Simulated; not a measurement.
# NLa, a composed functional: a self-consistent calculation at fixed positions

Program: an electronic-structure code (development build), plane waves with its own PAW datasets. The cell is a known structure type with other elements put in, at an estimated volume. It was generated, and needn't be a real material.

## Input

Lengths are in Å, energies in eV and positions fractional. Keys for the starting density, mixing and convergence are left out.

```yaml
crystal:
  lattice:
    - [0.0, 2.580455, 2.580455]
    - [2.580455, 0.0, 2.580455]
    - [2.580455, 2.580455, 0.0]
  atoms:
    - { symbol: "N", position: [0.0, 0.0, 0.0] }
    - { symbol: La, position: [0.5, 0.5, 0.5] }
kpoints:
  mp_grid: { grid: [6, 6, 6], shift: [0.0, 0.0, 0.0] }
magnetization:
  spin_polarized: false
scf:
  occupations: { method: fermi_dirac, width: 0.0441 }
  lower_state_search: "off"
hamiltonian:
  pseudopotentials: { kind: paw }
  xc: { exchange: { b88: 0.41, pbe: 0.59 }, correlation: vwn5 }
basis:
  ecutwfc: 420
```

## Result

- Free energy: -6718.9890 eV per cell, -3359.4945 eV per atom (its zero depends on the PAW datasets)
- Energy extrapolated to zero smearing: -6718.9886 eV per cell
- Valence electrons: 16
- k-points at the start of the run: 16
- Spin: not polarised

Electrons near each atom are the smooth valence density's integral over a sphere (radii in Å: N 1.02, La 1.40). The spheres may overlap, only waves up to 11 Å⁻¹ are summed, and the values aren't ionic charges.

| Atom | Electrons |
|---|---|
| N 1 | 4.86 |
| La 2 | 8.37 |

Long-wave Fourier components of the smooth valence density, as its integral over the cell times exp(-iG·r), in electrons:

| h k l | d, Å | Re | Im |
|---|---|---|---|
| 0 0 1 | 2.980 | -0.48 | 0.00 |
| 0 1 0 | 2.980 | -0.48 | 0.00 |
| 1 0 0 | 2.980 | -0.48 | 0.00 |
| 1 1 1 | 2.980 | -0.48 | 0.00 |
| 0 1 1 | 2.580 | 6.22 | 0.00 |
| 1 0 1 | 2.580 | 6.22 | 0.00 |
| 1 1 0 | 2.580 | 6.22 | 0.00 |
| 1 2 1 | 1.825 | 2.61 | 0.00 |
| 2 1 1 | 1.825 | 2.61 | 0.00 |
| 0 1 -1 | 1.825 | 2.61 | 0.00 |
| 1 0 -1 | 1.825 | 2.61 | 0.00 |
| 1 1 2 | 1.825 | 2.61 | 0.00 |
| 1 -1 0 | 1.825 | 2.61 | 0.00 |
| 0 1 2 | 1.556 | 0.84 | 0.00 |

This state isn't known to be the ground state.
